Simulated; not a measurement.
# Rh8B4, PBE: a self-consistent calculation at fixed positions

Program: an electronic-structure code (development build), plane waves with its own PAW datasets. The cell is disordered. It was generated, and needn't be a real material.

## Input

Lengths are in Å, energies in eV and positions fractional. Keys for the starting density, mixing and convergence are left out.

```yaml
crystal:
  lattice:
    - [5.394561, 0.848931, -0.186097]
    - [-0.371562, 5.869232, -0.153474]
    - [-0.812169, -0.324418, 5.530477]
  atoms:
    - { symbol: Rh, position: [0.119208, 0.382718, 0.823332] }
    - { symbol: Rh, position: [0.652775, 0.345105, 0.919921] }
    - { symbol: Rh, position: [0.846274, 0.707605, 0.182044] }
    - { symbol: Rh, position: [0.069003, 0.09322, 0.170872] }
    - { symbol: Rh, position: [0.745386, 0.70071, 0.68221] }
    - { symbol: Rh, position: [0.401312, 0.969374, 0.878455] }
    - { symbol: Rh, position: [0.732822, 0.295404, 0.428732] }
    - { symbol: Rh, position: [0.38174, 0.609332, 0.205194] }
    - { symbol: B, position: [0.387783, 0.938065, 0.461075] }
    - { symbol: B, position: [0.9021, 0.056986, 0.755626] }
    - { symbol: B, position: [0.115191, 0.43642, 0.399952] }
    - { symbol: B, position: [0.078035, 0.850476, 0.542374] }
kpoints:
  mp_grid: { grid: [4, 3, 4], shift: [0.0, 0.5, 0.5] }
magnetization:
  spin_polarized: false
scf:
  occupations: { method: fermi_dirac }
  lower_state_search: "off"
hamiltonian:
  pseudopotentials: { kind: paw }
  xc: pbe
basis:
  ecutwfc: 420
```

## Result

- Free energy: -51841.3474 eV per cell, -4320.1123 eV per atom (its zero depends on the PAW datasets)
- Energy extrapolated to zero smearing: -51841.1297 eV per cell
- Valence electrons: 148
- k-points at the start of the run: 24
- Spin: not polarised

Electrons near each atom are the smooth valence density's integral over a sphere (radii in Å: Rh 1.40, B 1.15). The spheres may overlap, only waves up to 11 Å⁻¹ are summed, and the values aren't ionic charges.

| Atom | Electrons |
|---|---|
| Rh 1 | 16.16 |
| Rh 2 | 16.19 |
| Rh 3 | 16.16 |
| Rh 4 | 16.24 |
| Rh 5 | 16.19 |
| Rh 6 | 16.07 |
| Rh 7 | 16.09 |
| Rh 8 | 16.16 |
| B 9 | 2.48 |
| B 10 | 2.64 |
| B 11 | 2.45 |
| B 12 | 2.55 |

Long-wave Fourier components of the smooth valence density, as its integral over the cell times exp(-iG·r), in electrons:

| h k l | d, Å | Re | Im |
|---|---|---|---|
| 0 1 0 | 5.847 | -12.9 | -2.95 |
| 0 0 1 | 5.492 | 21.5 | -1.96 |
| 1 0 0 | 5.351 | 3.11 | 15.8 |
| 1 0 -1 | 4.233 | -0.13 | -6.17 |
| 0 1 -1 | 4.125 | -4.55 | -3.52 |
| 1 1 0 | 4.118 | -0.01 | -21.7 |
| 0 1 1 | 3.892 | 10.6 | -2.26 |
| 1 -1 0 | 3.797 | 4.63 | -7.20 |
| 1 1 -1 | 3.622 | -7.77 | 24.9 |
| 1 0 1 | 3.528 | -6.60 | -21.7 |
| 1 -1 -1 | 3.264 | 0.55 | 10.6 |
| 1 1 1 | 3.043 | -1.17 | -31.7 |
| 1 -1 1 | 2.999 | 6.86 | -12.6 |
| 0 2 0 | 2.924 | -11.1 | 0.54 |

This state isn't known to be the ground state.
